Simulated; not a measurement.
# Sn4Pd4Pr4, PBE: a self-consistent calculation at fixed positions

Program: an electronic-structure code (development build), plane waves with its own PAW datasets. The cell is a slab in vacuum. It was generated, and needn't be a real material.

## Input

Lengths are in Å, energies in eV and positions fractional. Keys for the starting density, mixing and convergence are left out.

```yaml
crystal:
  lattice:
    - [7.965396, 0.0, 0.0]
    - [-0.097327, 7.057784, 0.0]
    - [0.0, 0.0, 15.850483]
  atoms:
    - { symbol: Sn, position: [0.454751, 0.316077, 0.236869] }
    - { symbol: Sn, position: [0.907421, 0.222192, 0.073112] }
    - { symbol: Sn, position: [0.105873, 0.815331, 0.226805] }
    - { symbol: Sn, position: [0.602046, 0.685483, 0.086358] }
    - { symbol: Pd, position: [0.095583, 0.222988, 0.209288] }
    - { symbol: Pd, position: [0.5978, 0.263762, 0.069852] }
    - { symbol: Pd, position: [0.434928, 0.700574, 0.208463] }
    - { symbol: Pd, position: [0.903713, 0.823615, 0.068902] }
    - { symbol: Pr, position: [0.735002, 0.025724, 0.205683] }
    - { symbol: Pr, position: [0.168341, 0.481821, 0.073246] }
    - { symbol: Pr, position: [0.853967, 0.529936, 0.21379] }
    - { symbol: Pr, position: [0.322262, 0.041264, 0.070803] }
kpoints:
  mp_grid: { grid: [3, 3, 1], shift: [0.0, 0.0, 0.0] }
magnetization:
  spin_polarized: false
scf:
  occupations: { method: fermi_dirac }
  lower_state_search: "off"
hamiltonian:
  pseudopotentials: { kind: paw }
  xc: pbe
basis:
  ecutwfc: 420
```

## Result

- Free energy: -79724.4776 eV per cell, -6643.7065 eV per atom (its zero depends on the PAW datasets)
- Energy extrapolated to zero smearing: -79723.5108 eV per cell
- Valence electrons: 180
- k-points at the start of the run: 5
- Spin: not polarised

Electrons near each atom are the smooth valence density's integral over a sphere (radii in Å: Sn 1.40, Pd 1.40, Pr 1.40). The spheres may overlap, only waves up to 11 Å⁻¹ are summed, and the values aren't ionic charges.

| Atom | Electrons |
|---|---|
| Sn 1 | 12.23 |
| Sn 2 | 12.62 |
| Sn 3 | 12.33 |
| Sn 4 | 12.48 |
| Pd 5 | 17.33 |
| Pd 6 | 17.36 |
| Pd 7 | 17.39 |
| Pd 8 | 17.27 |
| Pr 9 | 10.53 |
| Pr 10 | 10.53 |
| Pr 11 | 10.55 |
| Pr 12 | 10.47 |

Long-wave Fourier components of the smooth valence density, as its integral over the cell times exp(-iG·r), in electrons:

| h k l | d, Å | Re | Im |
|---|---|---|---|
| 0 0 1 | 15.851 | 97.0 | -125 |
| 1 0 0 | 7.965 | 3.12 | 6.58 |
| 0 0 2 | 7.925 | -24.6 | -98.6 |
| 1 0 1 | 7.117 | 1.16 | 10.8 |
| 1 0 -1 | 7.117 | 4.10 | 13.8 |
| 0 1 0 | 7.058 | 0.62 | -6.80 |
| 0 1 1 | 6.447 | 0.80 | -3.86 |
| 0 1 -1 | 6.447 | 5.46 | -7.24 |
| 1 0 2 | 5.618 | 10.8 | 14.2 |
| 1 0 -2 | 5.618 | -9.18 | 18.6 |
| 1 -1 0 | 5.319 | 12.9 | 2.32 |
| 0 0 3 | 5.284 | -29.4 | -14.1 |
| 0 1 2 | 5.271 | 2.61 | -6.34 |
| 0 1 -2 | 5.271 | 7.85 | -2.80 |

This state isn't known to be the ground state.
